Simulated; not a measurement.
# TlO4C4H4, a composed functional: a self-consistent calculation at fixed positions

Program: an electronic-structure code (development build), plane waves with its own PAW datasets. The cell is a known structure type with other elements put in, then strained and with its atoms displaced. It was generated, and needn't be a real material.

## Input

Lengths are in Å, energies in eV and positions fractional. Keys for the starting density, mixing and convergence are left out.

```yaml
crystal:
  lattice:
    - [3.956647, 3.152345, 0.03514]
    - [4.076407, -3.304139, -0.055627]
    - [2.11842, -0.129663, -6.029046]
  atoms:
    - { symbol: Tl, position: [0.992124, 0.997984, 0.015502] }
    - { symbol: O, position: [0.81361, 0.194154, 0.747193] }
    - { symbol: O, position: [0.806573, 0.189348, 0.252415] }
    - { symbol: C, position: [0.396128, 0.401241, 0.581709] }
    - { symbol: C, position: [0.576269, 0.606491, 0.413105] }
    - { symbol: H, position: [0.224781, 0.534059, 0.676074] }
    - { symbol: H, position: [0.455911, 0.781281, 0.329423] }
    - { symbol: H, position: [0.292674, 0.297628, 0.501582] }
    - { symbol: H, position: [0.697836, 0.694913, 0.507005] }
    - { symbol: C, position: [0.535615, 0.180774, 0.757377] }
    - { symbol: C, position: [0.807224, 0.463374, 0.244358] }
    - { symbol: O, position: [0.430152, 0.019592, 0.88333] }
    - { symbol: O, position: [0.989758, 0.598534, 0.100379] }
kpoints:
  mp_grid: { grid: [4, 4, 3], shift: [0.5, 0.0, 0.5] }
magnetization:
  spin_polarized: false
scf:
  occupations: { method: fermi_dirac }
  lower_state_search: "off"
hamiltonian:
  pseudopotentials: { kind: paw }
  xc: { exchange: r2scan, correlation: pbe }
basis:
  ecutwfc: 500
```

## Result

- Free energy: -14795.7721 eV per cell, -1138.1363 eV per atom (its zero depends on the PAW datasets)
- Energy extrapolated to zero smearing: -14795.7266 eV per cell
- Valence electrons: 57
- k-points at the start of the run: 24
- Spin: not polarised

Electrons near each atom are the smooth valence density's integral over a sphere (radii in Å: Tl 1.40, O 0.95, C 1.06, H 0.66). The spheres may overlap, only waves up to 11 Å⁻¹ are summed, and the values aren't ionic charges.

| Atom | Electrons |
|---|---|
| Tl 1 | 11.74 |
| O 2 | 5.87 |
| O 3 | 5.84 |
| C 4 | 4.52 |
| C 5 | 4.46 |
| H 6 | 0.81 |
| H 7 | 0.90 |
| H 8 | 0.85 |
| H 9 | 0.76 |
| C 10 | 5.75 |
| C 11 | 4.72 |
| O 12 | 6.26 |
| O 13 | 5.97 |

Long-wave Fourier components of the smooth valence density, as its integral over the cell times exp(-iG·r), in electrons:

| h k l | d, Å | Re | Im |
|---|---|---|---|
| 0 0 1 | 6.022 | 10.9 | -0.59 |
| 0 1 0 | 4.973 | 6.72 | -10.0 |
| 1 0 0 | 4.849 | 5.92 | 10.6 |
| 0 1 1 | 4.389 | 21.3 | 9.73 |
| 1 0 1 | 4.189 | 20.5 | -9.63 |
| 1 1 1 | 3.831 | -5.32 | -0.51 |
| 1 1 0 | 3.785 | 9.57 | 1.53 |
| 1 0 -1 | 3.466 | 7.76 | 8.31 |
| 0 1 -1 | 3.448 | 6.64 | -5.52 |
| 1 -1 0 | 3.225 | -3.75 | -0.53 |
| 0 0 2 | 3.011 | -1.54 | -1.09 |
| 0 1 2 | 2.905 | 2.24 | 18.0 |
| 1 -1 -1 | 2.878 | -3.69 | -3.68 |
| 1 1 2 | 2.867 | 4.56 | -0.49 |

This state isn't known to be the ground state.
